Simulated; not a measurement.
# Cs2NiF6Tb, PBE: a self-consistent calculation at fixed positions

Program: an electronic-structure code (development build), plane waves with its own PAW datasets. The cell is a known structure type with other elements put in, at an estimated volume. It was generated, and needn't be a real material.

## Input

Lengths are in Å, energies in eV and positions fractional. Keys for the starting density, mixing and convergence are left out.

```yaml
crystal:
  lattice:
    - [0.0, 4.39986018, 4.39986018]
    - [4.39986018, 0.0, 4.39986018]
    - [4.39986018, 4.39986018, 0.0]
  atoms:
    - { symbol: Cs, position: [0.25, 0.25, 0.25], spin: 0.0 }
    - { symbol: Cs, position: [0.75, 0.75, 0.75], spin: 0.0 }
    - { symbol: Ni, position: [0.0, 0.0, 0.0], spin: 2.0 }
    - { symbol: F, position: [0.7769, 0.2231, 0.2231], spin: 0.0 }
    - { symbol: F, position: [0.2231, 0.7769, 0.2231], spin: 0.0 }
    - { symbol: F, position: [0.2231, 0.7769, 0.7769], spin: 0.0 }
    - { symbol: F, position: [0.7769, 0.2231, 0.7769], spin: 0.0 }
    - { symbol: F, position: [0.2231, 0.2231, 0.7769], spin: 0.0 }
    - { symbol: F, position: [0.7769, 0.7769, 0.2231], spin: 0.0 }
    - { symbol: Tb, position: [0.5, 0.5, 0.5], spin: 6.0 }
kpoints:
  mp_grid: { grid: [4, 4, 4], shift: [0.0, 0.0, 0.0] }
magnetization:
  spin_polarized: true
scf:
  occupations: { method: fermi_dirac }
hamiltonian:
  pseudopotentials: { kind: paw }
  xc: pbe
basis:
  ecutwfc: 420
```

## Result

- Free energy: -31985.0732 eV per cell, -3198.5073 eV per atom (its zero depends on the PAW datasets)
- Energy extrapolated to zero smearing: -31984.9662 eV per cell
- Valence electrons: 97
- k-points at the start of the run: 36 (the crystal's symmetry wasn't imposed)
- Spin: collinear
- Total spin moment of the cell: about 7.0 μB

Electrons near each atom are the smooth valence density's integral over a sphere (radii in Å: Cs 1.40, Ni 1.38, F 0.96, Tb 1.40). The spheres may overlap, only waves up to 11 Å⁻¹ are summed, and the values aren't ionic charges. The spin moments are the program's own, from other spheres that don't overlap.

| Atom | Electrons | Spin moment, μB |
|---|---|---|
| Cs 1 | 6.71 | 0.00 |
| Cs 2 | 6.71 | 0.00 |
| Ni 3 | 18.07 | 1.38 |
| F 4 | 6.72 | 0.03 |
| F 5 | 6.72 | 0.03 |
| F 6 | 6.72 | 0.03 |
| F 7 | 6.72 | 0.03 |
| F 8 | 6.72 | 0.03 |
| F 9 | 6.72 | 0.03 |
| Tb 10 | 16.77 | 5.30 |

Long-wave Fourier components of the smooth valence density, as its integral over the cell times exp(-iG·r), in electrons:

| h k l | d, Å | Re | Im |
|---|---|---|---|
| 0 0 1 | 5.080 | 7.26 | 0.00 |
| 0 1 0 | 5.080 | 7.26 | 0.00 |
| 1 0 0 | 5.080 | 7.25 | 0.00 |
| 1 1 1 | 5.080 | 7.26 | 0.00 |
| 0 1 1 | 4.400 | 33.0 | 0.00 |
| 1 0 1 | 4.400 | 33.0 | 0.00 |
| 1 1 0 | 4.400 | 33.0 | 0.00 |
| 0 1 -1 | 3.111 | 22.2 | 0.00 |
| 1 0 -1 | 3.111 | 22.2 | 0.00 |
| 1 1 2 | 3.111 | 22.2 | 0.00 |
| 1 -1 0 | 3.111 | 22.2 | 0.00 |
| 1 2 1 | 3.111 | 22.2 | 0.00 |
| 2 1 1 | 3.111 | 22.2 | 0.00 |
| 0 1 2 | 2.653 | 0.56 | 0.00 |

This state isn't known to be the ground state. An open f shell has many self-consistent states, and a run often ends in a higher one.
